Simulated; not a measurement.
# Sr2CuN2Cl2, PBE: a self-consistent calculation at fixed positions

Program: an electronic-structure code (development build), plane waves with its own PAW datasets. The cell is a known structure type with other elements put in, then strained and with its atoms displaced. It was generated, and needn't be a real material.

## Input

Lengths are in Å, energies in eV and positions fractional. Keys for the starting density, mixing and convergence are left out.

```yaml
crystal:
  lattice:
    - [-0.140691, 3.969566, -0.044078]
    - [3.958676, -0.140691, -0.036297]
    - [1.986916, 2.009065, -8.311492]
  atoms:
    - { symbol: Sr, position: [0.400515, 0.391668, 0.216676] }
    - { symbol: Sr, position: [0.61089, 0.598193, 0.7966] }
    - { symbol: Cu, position: [0.991573, 0.002113, 0.010739] }
    - { symbol: "N", position: [0.532907, 0.018436, 0.008672] }
    - { symbol: "N", position: [0.977012, 0.480486, 0.000559] }
    - { symbol: Cl, position: [0.155781, 0.144253, 0.708712] }
    - { symbol: Cl, position: [0.855009, 0.868161, 0.287326] }
kpoints:
  mp_grid: { grid: [5, 5, 2], shift: [0.5, 0.5, 0.0] }
magnetization:
  spin_polarized: false
scf:
  occupations: { method: fermi_dirac }
  lower_state_search: "off"
hamiltonian:
  pseudopotentials: { kind: paw }
  xc: pbe
basis:
  ecutwfc: 420
```

## Result

- Free energy: -16644.9208 eV per cell, -2377.8458 eV per atom (its zero depends on the PAW datasets)
- Energy extrapolated to zero smearing: -16644.8505 eV per cell
- Valence electrons: 63
- k-points at the start of the run: 26
- Spin: not polarised

Electrons near each atom are the smooth valence density's integral over a sphere (radii in Å: Sr 1.40, Cu 1.40, N 1.02, Cl 1.28). The spheres may overlap, only waves up to 11 Å⁻¹ are summed, and the values aren't ionic charges.

| Atom | Electrons |
|---|---|
| Sr 1 | 8.18 |
| Sr 2 | 8.17 |
| Cu 3 | 19.41 |
| N 4 | 4.74 |
| N 5 | 4.72 |
| Cl 6 | 6.33 |
| Cl 7 | 6.37 |

Long-wave Fourier components of the smooth valence density, as its integral over the cell times exp(-iG·r), in electrons:

| h k l | d, Å | Re | Im |
|---|---|---|---|
| 0 0 1 | 8.269 | 29.1 | -1.71 |
| 0 0 2 | 4.134 | 4.62 | -1.96 |
| 1 0 1 | 3.873 | 12.5 | 2.01 |
| 0 1 1 | 3.860 | 11.8 | -2.50 |
| 1 0 0 | 3.832 | 11.8 | 2.39 |
| 0 1 0 | 3.825 | 12.3 | -1.71 |
| 1 0 2 | 3.253 | 11.9 | 0.02 |
| 0 1 2 | 3.242 | 11.4 | -3.56 |
| 1 0 -1 | 3.182 | 11.5 | 3.21 |
| 0 1 -1 | 3.181 | 11.7 | 0.78 |
| 1 -1 0 | 2.902 | 23.2 | 0.60 |
| 0 0 3 | 2.756 | 18.2 | -2.44 |
| 1 -1 1 | 2.741 | 8.64 | 0.12 |
| 1 -1 -1 | 2.736 | 7.38 | 1.84 |

This state isn't known to be the ground state.
